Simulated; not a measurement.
# Cl6Cs2In2, a composed functional: a self-consistent calculation at fixed positions

Program: an electronic-structure code (development build), plane waves with its own PAW datasets. The cell is a known structure type with other elements put in, at an estimated volume. It was generated, and needn't be a real material.

## Input

Lengths are in Å, energies in eV and positions fractional. Keys for the starting density, mixing and convergence are left out.

```yaml
crystal:
  lattice:
    - [3.744643, 6.485907, 0.0]
    - [-3.744643, 6.485907, 0.0]
    - [0.0, 0.0, 6.240898]
  atoms:
    - { symbol: Cl, position: [0.159, 0.159, 0.25] }
    - { symbol: Cl, position: [0.841, 0.318, 0.75] }
    - { symbol: Cl, position: [0.682, 0.159, 0.25] }
    - { symbol: Cl, position: [0.841, 0.841, 0.75] }
    - { symbol: Cl, position: [0.159, 0.682, 0.25] }
    - { symbol: Cl, position: [0.318, 0.841, 0.75] }
    - { symbol: Cs, position: [0.3333, 0.3334, 0.75] }
    - { symbol: Cs, position: [0.6666, 0.6667, 0.25] }
    - { symbol: In, position: [0.0, 0.0, 0.0] }
    - { symbol: In, position: [0.0, 0.0, 0.5] }
kpoints:
  mp_grid: { grid: [3, 3, 3], shift: [0.0, 0.0, 0.0] }
magnetization:
  spin_polarized: false
scf:
  occupations: { method: methfessel_paxton, width: 0.1415 }
  lower_state_search: "off"
hamiltonian:
  pseudopotentials: { kind: paw }
  xc:
    exchange: { pbe: { weight: 1.0, kappa: 0.818, mu: 0.1281 } }
    correlation: { pbe: { weight: 1.0, beta: 0.0827 } }
basis:
  ecutwfc: 420
```

## Result

- Free energy: -28532.6390 eV per cell, -2853.2639 eV per atom (its zero depends on the PAW datasets)
- Energy extrapolated to zero smearing: -28532.6363 eV per cell
- Valence electrons: 86
- k-points at the start of the run: 8
- Spin: not polarised

Electrons near each atom are the smooth valence density's integral over a sphere (radii in Å: Cl 1.28, Cs 1.40, In 1.40). The spheres may overlap, only waves up to 11 Å⁻¹ are summed, and the values aren't ionic charges.

| Atom | Electrons |
|---|---|
| Cl 1 | 6.23 |
| Cl 2 | 6.23 |
| Cl 3 | 6.23 |
| Cl 4 | 6.23 |
| Cl 5 | 6.23 |
| Cl 6 | 6.23 |
| Cs 7 | 6.68 |
| Cs 8 | 6.68 |
| In 9 | 11.56 |
| In 10 | 11.56 |

Long-wave Fourier components of the smooth valence density, as its integral over the cell times exp(-iG·r), in electrons:

| h k l | d, Å | Re | Im |
|---|---|---|---|
| 0 1 0 | 6.486 | 23.8 | 0.00 |
| 1 0 0 | 6.486 | 23.8 | 0.00 |
| 1 1 0 | 6.486 | 23.8 | 0.00 |
| 0 1 1 | 4.497 | 1.07 | 0.00 |
| 0 1 -1 | 4.497 | -1.07 | 0.00 |
| 1 0 1 | 4.497 | 1.07 | 0.00 |
| 1 0 -1 | 4.497 | -1.07 | 0.00 |
| 1 1 1 | 4.497 | -1.07 | 0.00 |
| 1 1 -1 | 4.497 | 1.07 | 0.00 |
| 1 -1 0 | 3.745 | 17.4 | 0.01 |
| 1 2 0 | 3.745 | 17.4 | 0.00 |
| 2 1 0 | 3.745 | 17.4 | 0.00 |
| 0 2 0 | 3.243 | 1.05 | 0.00 |
| 2 0 0 | 3.243 | 1.05 | 0.00 |

This state isn't known to be the ground state.
